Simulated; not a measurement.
# Pd2CeGa3, PBE: a self-consistent calculation at fixed positions

Program: an electronic-structure code (development build), plane waves with its own PAW datasets. The cell matches entry 1527129 of the Crystallography Open Database, at 1.025 times its volume per atom.

## Input

Lengths are in Å, energies in eV and positions fractional. Keys for the starting density, mixing and convergence are left out.

```yaml
crystal:
  lattice:
    - [5.44032, 0.0, 0.0]
    - [-2.72016, 4.711459, 0.0]
    - [0.0, 0.0, 4.288341]
  atoms:
    - { symbol: Pd, position: [0.3333, 0.6667, 0.0] }
    - { symbol: Pd, position: [0.6666, 0.3333, 0.0] }
    - { symbol: Ce, position: [0.0, 0.0, 0.0] }
    - { symbol: Ga, position: [0.5, 0.0, 0.5] }
    - { symbol: Ga, position: [0.5, 0.5, 0.5] }
    - { symbol: Ga, position: [0.0, 0.5, 0.5] }
kpoints:
  mp_grid: { grid: [4, 4, 4], shift: [0.0, 0.0, 0.5] }
magnetization:
  spin_polarized: false
scf:
  occupations: { method: fermi_dirac }
  lower_state_search: "off"
hamiltonian:
  pseudopotentials: { kind: paw }
  xc: pbe
basis:
  ecutwfc: 420
```

## Result

- Free energy: -31874.7276 eV per cell, -5312.4546 eV per atom (its zero depends on the PAW datasets)
- Energy extrapolated to zero smearing: -31874.6113 eV per cell
- Valence electrons: 87
- k-points at the start of the run: 14
- Spin: not polarised

Electrons near each atom are the smooth valence density's integral over a sphere (radii in Å: Pd 1.40, Ce 1.40, Ga 1.40). The spheres may overlap, only waves up to 11 Å⁻¹ are summed, and the values aren't ionic charges.

| Atom | Electrons |
|---|---|
| Pd 1 | 17.43 |
| Pd 2 | 17.43 |
| Ce 3 | 9.20 |
| Ga 4 | 12.16 |
| Ga 5 | 12.16 |
| Ga 6 | 12.16 |

Long-wave Fourier components of the smooth valence density, as its integral over the cell times exp(-iG·r), in electrons:

| h k l | d, Å | Re | Im |
|---|---|---|---|
| 0 1 0 | 4.712 | -18.1 | 0.00 |
| 1 0 0 | 4.712 | -18.1 | 0.00 |
| 1 -1 0 | 4.712 | -18.1 | 0.00 |
| 0 0 1 | 4.288 | 4.12 | 0.00 |
| 0 1 1 | 3.171 | 2.13 | 0.00 |
| 0 1 -1 | 3.171 | 2.13 | 0.00 |
| 1 0 1 | 3.171 | 2.12 | 0.00 |
| 1 0 -1 | 3.171 | 2.12 | 0.00 |
| 1 -1 1 | 3.171 | 2.12 | 0.00 |
| 1 -1 -1 | 3.171 | 2.12 | 0.00 |
| 1 1 0 | 2.720 | 16.5 | 0.01 |
| 1 -2 0 | 2.720 | 16.5 | 0.01 |
| 2 -1 0 | 2.720 | 16.5 | 0.01 |
| 0 2 0 | 2.356 | 16.9 | 0.00 |

This state isn't known to be the ground state.
